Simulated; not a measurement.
# Cl2Ag5S4P, r2SCAN: a self-consistent calculation at fixed positions

Program: an electronic-structure code (development build), plane waves with its own PAW datasets. The cell is a slab in vacuum. It was generated, and needn't be a real material.

## Input

Lengths are in Å, energies in eV and positions fractional. Keys for the starting density, mixing and convergence are left out.

```yaml
crystal:
  lattice:
    - [7.188912, 0.0, 0.0]
    - [-0.045719, 6.030672, 0.0]
    - [0.0, 0.0, 18.215006]
  atoms:
    - { symbol: Cl, position: [0.508065, 0.684047, 0.23938] }
    - { symbol: Cl, position: [0.497169, 0.171087, 0.146924] }
    - { symbol: Ag, position: [0.781433, 0.948142, 0.155552] }
    - { symbol: Ag, position: [0.227143, 0.456842, 0.232629] }
    - { symbol: Ag, position: [0.24034, 0.920084, 0.161793] }
    - { symbol: Ag, position: [0.776396, 0.423633, 0.227972] }
    - { symbol: S, position: [0.020645, 0.323324, 0.12682] }
    - { symbol: S, position: [0.991321, 0.835127, 0.26092] }
    - { symbol: Ag, position: [0.496641, 0.458617, 0.04217] }
    - { symbol: S, position: [0.756647, 0.717985, 0.04441] }
    - { symbol: S, position: [0.219742, 0.729847, 0.058808] }
    - { symbol: P, position: [0.989029, 0.537871, 0.036314] }
kpoints:
  mp_grid: { grid: [3, 3, 1], shift: [0.0, 0.0, 0.0] }
magnetization:
  spin_polarized: false
scf:
  occupations: { method: fermi_dirac }
  lower_state_search: "off"
hamiltonian:
  pseudopotentials: { kind: paw }
  xc: r2scan
basis:
  ecutwfc: 500
```

## Result

- Free energy: -44569.4667 eV per cell, -3714.1222 eV per atom (its zero depends on the PAW datasets)
- Energy extrapolated to zero smearing: -44569.3953 eV per cell
- Valence electrons: 138
- k-points at the start of the run: 5
- Spin: not polarised

Electrons near each atom are the smooth valence density's integral over a sphere (radii in Å: Cl 1.28, Ag 1.40, S 1.32, P 1.39). The spheres may overlap, only waves up to 11 Å⁻¹ are summed, and the values aren't ionic charges.

| Atom | Electrons |
|---|---|
| Cl 1 | 6.27 |
| Cl 2 | 6.31 |
| Ag 3 | 18.04 |
| Ag 4 | 17.92 |
| Ag 5 | 18.21 |
| Ag 6 | 17.88 |
| S 7 | 5.41 |
| S 8 | 5.09 |
| Ag 9 | 17.96 |
| S 10 | 5.55 |
| S 11 | 5.61 |
| P 12 | 5.12 |

Long-wave Fourier components of the smooth valence density, as its integral over the cell times exp(-iG·r), in electrons:

| h k l | d, Å | Re | Im |
|---|---|---|---|
| 0 0 1 | 18.215 | 67.2 | -101 |
| 0 0 2 | 9.107 | -35.3 | -71.2 |
| 1 0 0 | 7.189 | -4.28 | -0.54 |
| 1 0 1 | 6.687 | -10.6 | -3.02 |
| 1 0 -1 | 6.687 | -8.31 | 4.01 |
| 0 0 3 | 6.072 | -34.8 | 9.07 |
| 0 1 0 | 6.031 | -21.2 | 7.80 |
| 0 1 1 | 5.725 | -4.16 | 15.2 |
| 0 1 -1 | 5.725 | -11.7 | -4.52 |
| 1 0 2 | 5.643 | -14.7 | 4.69 |
| 1 0 -2 | 5.643 | -14.2 | -1.61 |
| 0 1 2 | 5.028 | 2.35 | -6.56 |
| 0 1 -2 | 5.028 | -5.00 | 11.8 |
| 1 0 3 | 4.639 | -9.47 | 10.9 |

This state isn't known to be the ground state.
